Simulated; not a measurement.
# Na2O4Cu2, r2SCAN +U: a self-consistent calculation at fixed positions

Program: an electronic-structure code (development build), plane waves with its own PAW datasets. The cell matches entry 1529687 of the Crystallography Open Database, at 1.022 times its volume per atom.

## Input

Lengths are in Å, energies in eV and positions fractional. Keys for the starting density, mixing and convergence are left out.

```yaml
crystal:
  lattice:
    - [6.39640097, 0.0, 0.0]
    - [6.34223822, -1.38347651, -5.28108948]
    - [6.34223822, 1.38347651, -5.28108948]
  atoms:
    - { symbol: Na, position: [0.25, 0.25, 0.25] }
    - { symbol: Na, position: [0.75, 0.75, 0.75] }
    - { symbol: O, position: [0.22205, 0.11135, 0.11135] }
    - { symbol: O, position: [0.72205, 0.61135, 0.61135] }
    - { symbol: O, position: [0.27795, 0.38865, 0.38865] }
    - { symbol: O, position: [0.77795, 0.88865, 0.88865] }
    - { symbol: Cu, position: [0.0, 0.0, 0.0] }
    - { symbol: Cu, position: [0.5, 0.5, 0.5] }
kpoints:
  mp_grid: { grid: [5, 7, 7], shift: [0.0, 0.0, 0.0] }
magnetization:
  spin_polarized: true
scf:
  occupations: { method: fermi_dirac }
hamiltonian:
  pseudopotentials: { kind: paw }
  xc: r2scan
  hubbard: { projectors: atomic, sites: [{ species: Cu, l: d, u_eff: 1.83 }] }
basis:
  ecutwfc: 500
```

## Result

- Free energy: -18511.9912 eV per cell, -2313.9989 eV per atom (its zero depends on the PAW datasets)
- Energy extrapolated to zero smearing: -18511.9892 eV per cell
- Valence electrons: 80
- k-points at the start of the run: 72
- Spin: collinear, with every site's spin moment under 0.01 μB

Electrons near each atom are the smooth valence density's integral over a sphere (radii in Å: Na 1.40, O 0.95, Cu 1.40). The spheres may overlap, only waves up to 11 Å⁻¹ are summed, and the values aren't ionic charges.

| Atom | Electrons |
|---|---|
| Na 1 | 8.42 |
| Na 2 | 8.42 |
| O 3 | 5.64 |
| O 4 | 5.64 |
| O 5 | 5.64 |
| O 6 | 5.64 |
| Cu 7 | 19.64 |
| Cu 8 | 19.64 |

Long-wave Fourier components of the smooth valence density, as its integral over the cell times exp(-iG·r), in electrons:

| h k l | d, Å | Re | Im |
|---|---|---|---|
| 0 1 1 | 5.281 | 22.1 | 0.00 |
| 2 2 2 | 3.198 | 30.1 | 0.00 |
| 2 1 1 | 2.748 | 32.0 | 0.00 |
| 2 3 3 | 2.723 | 52.8 | 0.00 |
| 0 2 2 | 2.640 | 24.2 | 0.00 |
| 1 1 0 | 2.471 | 6.21 | 0.00 |
| 1 0 1 | 2.471 | 6.21 | 0.00 |
| 1 1 2 | 2.467 | 23.9 | 0.00 |
| 1 2 1 | 2.467 | 23.9 | 0.00 |
| 1 0 -1 | 2.064 | 44.1 | 0.00 |
| 1 -1 0 | 2.064 | 44.1 | 0.00 |
| 1 2 3 | 2.056 | 14.6 | 0.00 |
| 1 3 2 | 2.056 | 14.6 | 0.00 |
| 2 0 0 | 2.046 | 0.70 | 0.00 |

This state isn't known to be the ground state.
